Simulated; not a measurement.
# Br2O2Bi2, r2SCAN: a self-consistent calculation at fixed positions

Program: an electronic-structure code (development build), plane waves with its own PAW datasets. The cell is a known structure type with other elements put in, at an estimated volume. It was generated, and needn't be a real material.

## Input

Lengths are in Å, energies in eV and positions fractional. Keys for the starting density, mixing and convergence are left out.

```yaml
crystal:
  lattice:
    - [4.165414, 0.0, 0.0]
    - [0.0, 4.165414, 0.0]
    - [0.0, 0.0, 7.060377]
  atoms:
    - { symbol: Br, position: [0.0, 0.5, 0.635] }
    - { symbol: Br, position: [0.5, 0.0, 0.365] }
    - { symbol: O, position: [0.0, 0.0, 0.0] }
    - { symbol: O, position: [0.5, 0.5, 0.0] }
    - { symbol: Bi, position: [0.0, 0.5, 0.18] }
    - { symbol: Bi, position: [0.5, 0.0, 0.82] }
kpoints:
  mp_grid: { grid: [4, 4, 3], shift: [0.5, 0.5, 0.0] }
magnetization:
  spin_polarized: false
scf:
  occupations: { method: methfessel_paxton, width: 0.0114 }
  lower_state_search: "off"
hamiltonian:
  pseudopotentials: { kind: paw }
  xc: r2scan
basis:
  ecutwfc: 500
```

## Result

- Free energy: -31546.5144 eV per cell, -5257.7524 eV per atom (its zero depends on the PAW datasets)
- Energy extrapolated to zero smearing: -31546.5144 eV per cell
- Valence electrons: 56
- k-points at the start of the run: 6
- Spin: not polarised

Electrons near each atom are the smooth valence density's integral over a sphere (radii in Å: Br 1.40, O 0.95, Bi 1.40). The spheres may overlap, only waves up to 11 Å⁻¹ are summed, and the values aren't ionic charges.

| Atom | Electrons |
|---|---|
| Br 1 | 6.13 |
| Br 2 | 6.13 |
| O 3 | 5.60 |
| O 4 | 5.60 |
| Bi 5 | 12.45 |
| Bi 6 | 12.45 |

Long-wave Fourier components of the smooth valence density, as its integral over the cell times exp(-iG·r), in electrons:

| h k l | d, Å | Re | Im |
|---|---|---|---|
| 0 0 1 | 7.060 | 14.5 | 0.00 |
| 0 1 1 | 3.588 | 0.00 | 10.9 |
| 0 1 -1 | 3.588 | 0.00 | -10.9 |
| 1 0 1 | 3.588 | 0.00 | -10.9 |
| 1 0 -1 | 3.588 | 0.00 | 10.9 |
| 0 0 2 | 3.530 | -2.67 | 0.00 |
| 1 1 0 | 2.945 | -12.0 | 0.00 |
| 1 -1 0 | 2.945 | -12.0 | 0.00 |
| 1 1 1 | 2.718 | 5.62 | 0.00 |
| 1 1 -1 | 2.718 | 5.62 | 0.00 |
| 1 -1 1 | 2.718 | 5.62 | 0.00 |
| 1 -1 -1 | 2.718 | 5.62 | 0.00 |
| 0 1 2 | 2.693 | 0.00 | 15.2 |
| 0 1 -2 | 2.693 | 0.00 | -15.2 |

This state isn't known to be the ground state.
